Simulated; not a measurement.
# F5PdZn, a composed functional: a self-consistent calculation at fixed positions

Program: an electronic-structure code (development build), plane waves with its own PAW datasets. The cell is a crystal's, with a point defect. It was generated, and needn't be a real material.

## Input

Lengths are in Å, energies in eV and positions fractional. Keys for the starting density, mixing and convergence are left out.

```yaml
crystal:
  lattice:
    - [2.496137, 4.322348, -0.009962]
    - [-2.483691, 4.315163, -0.012101]
    - [-0.002177, -2.890913, 4.595784]
  atoms:
    - { symbol: F, position: [0.236328, 0.632518, 0.78138] }
    - { symbol: F, position: [0.908078, 0.248192, 0.777214] }
    - { symbol: F, position: [0.623387, 0.906738, 0.774718] }
    - { symbol: F, position: [0.756407, 0.383832, 0.226236] }
    - { symbol: F, position: [0.373291, 0.096027, 0.222156] }
    - { symbol: Pd, position: [0.002083, 0.002091, 0.009133] }
    - { symbol: Zn, position: [0.49729, 0.497838, 0.495595] }
kpoints:
  mp_grid: { grid: [3, 3, 2], shift: [0, 0, 0] }
magnetization:
  spin_polarized: false
scf:
  occupations: { method: fermi_dirac }
hamiltonian:
  pseudopotentials: { kind: paw }
  xc:
    exchange: hjs_pbesol
    correlation: pbesol
    exx: { coeff: 0.289, omega: 0.224 }
basis:
  ecutwfc: 420
```

## Result

The hybrid ran on the mesh above. Its free energy and density were then corrected to a 5×5×4 mesh, by adding the change that a PBEsol run showed between the two meshes.

- Free energy: -14234.5369 eV per cell, -2033.5053 eV per atom (its zero depends on the PAW datasets)
- Valence electrons: 65
- k-points at the start of the run: 10
- Spin: not polarised

Electrons near each atom are the smooth valence density's integral over a sphere (radii in Å: F 0.96, Pd 1.40, Zn 1.40). The spheres may overlap, only waves up to 11 Å⁻¹ are summed, and the values aren't ionic charges.

| Atom | Electrons |
|---|---|
| F 1 | 6.79 |
| F 2 | 6.75 |
| F 3 | 6.77 |
| F 4 | 6.78 |
| F 5 | 6.79 |
| Pd 6 | 18.41 |
| Zn 7 | 11.00 |

Long-wave Fourier components of the smooth valence density, as its integral over the cell times exp(-iG·r), in electrons:

| h k l | d, Å | Re | Im |
|---|---|---|---|
| 0 0 1 | 4.588 | 9.94 | 5.26 |
| 1 1 -1 | 4.127 | 10.7 | -3.93 |
| 1 0 0 | 4.119 | 1.41 | 3.05 |
| 0 1 0 | 4.108 | 5.78 | -6.22 |
| 1 0 -1 | 3.662 | 21.3 | -4.49 |
| 0 1 -1 | 3.658 | 31.1 | -0.92 |
| 1 1 0 | 3.650 | 21.3 | -5.32 |
| 1 1 -2 | 2.698 | 20.5 | 3.65 |
| 1 0 1 | 2.689 | 18.1 | 4.14 |
| 0 1 1 | 2.685 | 10.6 | -0.58 |
| 2 1 -1 | 2.496 | 4.61 | -4.53 |
| 1 -1 0 | 2.490 | 5.64 | 3.53 |
| 1 2 -1 | 2.489 | 6.28 | 4.08 |
| 1 0 -2 | 2.324 | 3.50 | -2.77 |

This state isn't known to be the ground state.
